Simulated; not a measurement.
# BiTb, r2SCAN: a self-consistent calculation at fixed positions

Program: an electronic-structure code (development build), plane waves with its own PAW datasets. The cell is a known structure type with other elements put in, then strained and with its atoms displaced. It was generated, and needn't be a real material.

## Input

Lengths are in Å, energies in eV and positions fractional. Keys for the starting density, mixing and convergence are left out.

```yaml
crystal:
  lattice:
    - [3.707485, 0.055321, 0.123353]
    - [0.055321, 3.904992, 0.05395]
    - [0.123353, 0.05395, 3.880576]
  atoms:
    - { symbol: Bi, position: [0.071216, 0.008891, 0.961309] }
    - { symbol: Tb, position: [0.561788, 0.457819, 0.552894] }
kpoints:
  mp_grid: { grid: [5, 5, 5], shift: [0.5, 0.0, 0.0] }
magnetization:
  spin_polarized: false
scf:
  occupations: { method: fermi_dirac, width: 0.0152 }
  lower_state_search: standard
hamiltonian:
  pseudopotentials: { kind: paw }
  xc: r2scan
basis:
  ecutwfc: 500
```

## Result

- Free energy: -22363.6983 eV per cell, -11181.8491 eV per atom (its zero depends on the PAW datasets)
- Energy extrapolated to zero smearing: -22363.6981 eV per cell
- Valence electrons: 34
- k-points at the start of the run: 63
- Spin: not polarised

Electrons near each atom are the smooth valence density's integral over a sphere (radii in Å: Bi 1.40, Tb 1.40). The spheres may overlap, only waves up to 11 Å⁻¹ are summed, and the values aren't ionic charges.

| Atom | Electrons |
|---|---|
| Bi 1 | 13.11 |
| Tb 2 | 16.85 |

Long-wave Fourier components of the smooth valence density, as its integral over the cell times exp(-iG·r), in electrons:

| h k l | d, Å | Re | Im |
|---|---|---|---|
| 0 1 0 | 3.903 | -3.11 | -4.20 |
| 0 0 1 | 3.873 | -3.13 | 6.96 |
| 1 0 0 | 3.701 | -3.55 | 0.82 |
| 0 1 1 | 2.786 | 18.1 | 0.61 |
| 1 0 1 | 2.766 | 15.3 | -8.67 |
| 1 1 0 | 2.723 | 16.8 | -4.72 |
| 0 1 -1 | 2.714 | 15.5 | 3.98 |
| 1 -1 0 | 2.649 | 14.6 | -8.96 |
| 1 0 -1 | 2.594 | 15.3 | -4.76 |
| 1 1 1 | 2.300 | -2.92 | 2.64 |
| 1 -1 1 | 2.216 | 0.17 | 6.57 |
| 1 1 -1 | 2.162 | -4.87 | -5.09 |
| 1 -1 -1 | 2.158 | -4.18 | -0.18 |
| 0 2 0 | 1.951 | 10.4 | 3.32 |

This state isn't known to be the ground state.
